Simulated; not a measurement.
# Fe2Ti2O6, r2SCAN +U: a self-consistent calculation at fixed positions

Program: an electronic-structure code (development build), plane waves with its own PAW datasets. The cell matches entry 9000908 of the Crystallography Open Database, at 1.001 times its volume per atom.

## Input

Lengths are in Å, energies in eV and positions fractional. Keys for the starting density, mixing and convergence are left out.

```yaml
crystal:
  lattice:
    - [2.56029437, 1.47818957, 4.72107236]
    - [-2.56029437, 1.47818957, 4.72107236]
    - [0.0, -2.95636913, 4.72107236]
  atoms:
    - { symbol: Fe, position: [0.3565, 0.3565, 0.3565] }
    - { symbol: Fe, position: [0.6435, 0.6435, 0.6435] }
    - { symbol: Ti, position: [0.14696, 0.14696, 0.14696] }
    - { symbol: Ti, position: [0.85304, 0.85304, 0.85304] }
    - { symbol: O, position: [0.56343, 0.95053, 0.22041] }
    - { symbol: O, position: [0.22041, 0.56343, 0.95053] }
    - { symbol: O, position: [0.95053, 0.22041, 0.56343] }
    - { symbol: O, position: [0.43657, 0.04947, 0.77959] }
    - { symbol: O, position: [0.77959, 0.43657, 0.04947] }
    - { symbol: O, position: [0.04947, 0.77959, 0.43657] }
kpoints:
  mp_grid: { grid: [4, 4, 4], shift: [0.0, 0.0, 0.0] }
magnetization:
  spin_polarized: true
scf:
  occupations: { method: methfessel_paxton, width: 0.2054 }
hamiltonian:
  pseudopotentials: { kind: paw }
  xc: r2scan
  hubbard:
    projectors: all-electron-ortho-atomic
    sites:
      - { species: Fe, l: d, u_eff: 1.72 }
      - { species: Ti, l: d, u_eff: 2.16 }
basis:
  ecutwfc: 500
```

## Result

- Free energy: -17397.2995 eV per cell, -1739.7300 eV per atom (its zero depends on the PAW datasets)
- Energy extrapolated to zero smearing: -17397.2995 eV per cell
- Valence electrons: 92
- k-points at the start of the run: 36 (the crystal's symmetry wasn't imposed)
- Spin: collinear
- Total spin moment of the cell: about 8.0 μB

Electrons near each atom are the smooth valence density's integral over a sphere (radii in Å: Fe 1.40, Ti 1.40, O 0.95). The spheres may overlap, only waves up to 11 Å⁻¹ are summed, and the values aren't ionic charges. The spin moments are the program's own, from other spheres that don't overlap.

| Atom | Electrons | Spin moment, μB |
|---|---|---|
| Fe 1 | 15.30 | 3.45 |
| Fe 2 | 15.30 | 3.45 |
| Ti 3 | 11.88 | 0.05 |
| Ti 4 | 11.88 | 0.05 |
| O 5 | 5.80 | 0.06 |
| O 6 | 5.79 | 0.05 |
| O 7 | 5.79 | 0.05 |
| O 8 | 5.79 | 0.04 |
| O 9 | 5.79 | 0.05 |
| O 10 | 5.80 | 0.06 |

Long-wave Fourier components of the smooth valence density, as its integral over the cell times exp(-iG·r), in electrons:

| h k l | d, Å | Re | Im |
|---|---|---|---|
| 1 1 1 | 4.721 | 4.07 | 0.00 |
| 0 1 0 | 4.232 | -3.34 | -0.04 |
| 1 0 0 | 4.232 | -3.33 | 0.03 |
| 0 0 1 | 4.232 | -3.30 | 0.00 |
| 1 1 0 | 3.759 | -13.4 | 0.01 |
| 0 1 1 | 3.759 | -13.4 | 0.05 |
| 1 0 1 | 3.759 | -13.4 | -0.06 |
| 1 2 1 | 2.767 | -28.4 | -0.06 |
| 2 1 1 | 2.767 | -28.4 | 0.07 |
| 1 1 2 | 2.767 | -28.3 | 0.02 |
| 1 -1 0 | 2.560 | 21.4 | -0.01 |
| 0 1 -1 | 2.560 | 21.4 | 0.00 |
| 1 0 -1 | 2.560 | 21.3 | -0.01 |
| 2 2 1 | 2.387 | 1.69 | 0.00 |

This state isn't known to be the ground state.
